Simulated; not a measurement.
# Br2F8Rb2, a composed functional: a self-consistent calculation at fixed positions

Program: an electronic-structure code (development build), plane waves with its own PAW datasets. The cell matches entry 1541190 of the Crystallography Open Database, at 1.023 times its volume per atom.

## Input

Lengths are in Å, energies in eV and positions fractional. Keys for the starting density, mixing and convergence are left out.

```yaml
crystal:
  lattice:
    - [0.0, 6.398688, 0.0]
    - [6.398688, 0.0, 0.0]
    - [3.199344, 3.199344, -5.787634]
  atoms:
    - { symbol: Br, position: [0.5, 0.0, 0.0] }
    - { symbol: Br, position: [0.0, 0.5, 0.0] }
    - { symbol: F, position: [0.7652, 0.2652, 0.7676] }
    - { symbol: F, position: [0.2652, 0.4672, 0.7676] }
    - { symbol: F, position: [0.4672, 0.9672, 0.7676] }
    - { symbol: F, position: [0.9672, 0.7652, 0.7676] }
    - { symbol: F, position: [0.7348, 0.5328, 0.2324] }
    - { symbol: F, position: [0.2348, 0.7348, 0.2324] }
    - { symbol: F, position: [0.0328, 0.2348, 0.2324] }
    - { symbol: F, position: [0.5328, 0.0328, 0.2324] }
    - { symbol: Rb, position: [0.0, 0.0, 0.0] }
    - { symbol: Rb, position: [0.5, 0.5, 0.0] }
kpoints:
  mp_grid: { grid: [3, 3, 3], shift: [0.0, 0.0, 0.5] }
magnetization:
  spin_polarized: false
scf:
  occupations: { method: fermi_dirac }
  lower_state_search: "off"
hamiltonian:
  pseudopotentials: { kind: paw }
  xc: { exchange: r2scan, correlation: pbe }
basis:
  ecutwfc: 500
```

## Result

- Free energy: -18613.6383 eV per cell, -1551.1365 eV per atom (its zero depends on the PAW datasets)
- Energy extrapolated to zero smearing: -18613.6383 eV per cell
- Valence electrons: 88
- k-points at the start of the run: 6
- Spin: not polarised

Electrons near each atom are the smooth valence density's integral over a sphere (radii in Å: Br 1.40, F 0.96, Rb 1.40). The spheres may overlap, only waves up to 11 Å⁻¹ are summed, and the values aren't ionic charges.

| Atom | Electrons |
|---|---|
| Br 1 | 6.69 |
| Br 2 | 6.69 |
| F 3 | 6.71 |
| F 4 | 6.71 |
| F 5 | 6.71 |
| F 6 | 6.71 |
| F 7 | 6.71 |
| F 8 | 6.71 |
| F 9 | 6.71 |
| F 10 | 6.71 |
| Rb 11 | 7.53 |
| Rb 12 | 7.53 |

Long-wave Fourier components of the smooth valence density, as its integral over the cell times exp(-iG·r), in electrons:

| h k l | d, Å | Re | Im |
|---|---|---|---|
| 0 0 1 | 5.788 | 30.0 | 0.00 |
| 1 1 1 | 4.525 | -14.2 | 0.00 |
| 1 -1 0 | 4.525 | -14.2 | 0.00 |
| 1 1 0 | 3.565 | 1.71 | 0.00 |
| 1 1 2 | 3.565 | 1.71 | 0.00 |
| 1 -1 1 | 3.565 | 1.71 | 0.00 |
| 1 -1 -1 | 3.565 | 1.71 | 0.00 |
| 0 2 1 | 3.199 | 1.17 | 0.00 |
| 2 0 1 | 3.199 | 1.17 | 0.00 |
| 0 0 2 | 2.894 | -28.7 | 0.00 |
| 0 2 0 | 2.800 | 10.5 | 0.00 |
| 0 2 2 | 2.800 | 10.5 | 0.00 |
| 2 0 0 | 2.800 | 10.5 | 0.00 |
| 2 0 2 | 2.800 | 10.5 | 0.00 |

This state isn't known to be the ground state.
